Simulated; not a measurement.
# ZrNi4, r2SCAN: a self-consistent calculation at fixed positions

Program: an electronic-structure code (development build), plane waves with its own PAW datasets. The cell is a known structure type with other elements put in, then strained and with its atoms displaced. It was generated, and needn't be a real material.

## Input

Lengths are in Å, energies in eV and positions fractional. Keys for the starting density, mixing and convergence are left out.

```yaml
crystal:
  lattice:
    - [0.023159, 0.041442, 3.572087]
    - [2.875978, -2.899989, 1.771372]
    - [2.852784, 2.899953, -1.734203]
  atoms:
    - { symbol: Zr, position: [0.011165, 0.975509, 0.979253] }
    - { symbol: Ni, position: [0.377313, 0.811472, 0.591519] }
    - { symbol: Ni, position: [0.197092, 0.402501, 0.783393] }
    - { symbol: Ni, position: [0.611676, 0.218783, 0.425681] }
    - { symbol: Ni, position: [0.803031, 0.595531, 0.202811] }
kpoints:
  mp_grid: { grid: [6, 5, 5], shift: [0.0, 0.0, 0.5] }
magnetization:
  spin_polarized: false
scf:
  occupations: { method: methfessel_paxton, width: 0.0106 }
  lower_state_search: "off"
hamiltonian:
  pseudopotentials: { kind: paw }
  xc: r2scan
basis:
  ecutwfc: 500
```

## Result

- Free energy: -27576.8795 eV per cell, -5515.3759 eV per atom (its zero depends on the PAW datasets)
- Energy extrapolated to zero smearing: -27576.8795 eV per cell
- Valence electrons: 84
- k-points at the start of the run: 76
- Spin: not polarised

Electrons near each atom are the smooth valence density's integral over a sphere (radii in Å: Zr 1.40, Ni 1.38). The spheres may overlap, only waves up to 11 Å⁻¹ are summed, and the values aren't ionic charges.

| Atom | Electrons |
|---|---|
| Zr 1 | 10.55 |
| Ni 2 | 18.13 |
| Ni 3 | 18.06 |
| Ni 4 | 17.98 |
| Ni 5 | 17.99 |

Long-wave Fourier components of the smooth valence density, as its integral over the cell times exp(-iG·r), in electrons:

| h k l | d, Å | Re | Im |
|---|---|---|---|
| 0 1 0 | 4.090 | -8.58 | 0.23 |
| 0 0 1 | 4.089 | -11.0 | 2.83 |
| 1 0 0 | 3.078 | -5.34 | -1.14 |
| 1 1 0 | 3.048 | -4.35 | -0.33 |
| 1 1 -1 | 3.016 | -6.46 | -0.53 |
| 1 0 -1 | 3.013 | -8.54 | 0.55 |
| 0 1 -1 | 2.920 | -8.60 | 0.65 |
| 0 1 1 | 2.864 | -4.61 | 4.93 |
| 1 0 1 | 2.130 | 47.0 | 0.73 |
| 1 -1 0 | 2.118 | -9.26 | -3.24 |
| 1 1 1 | 2.109 | -11.8 | -0.27 |
| 1 2 0 | 2.088 | 46.2 | -2.27 |
| 1 2 -1 | 2.088 | -8.54 | 1.91 |
| 1 -1 -1 | 2.086 | 46.1 | 1.72 |

This state isn't known to be the ground state.
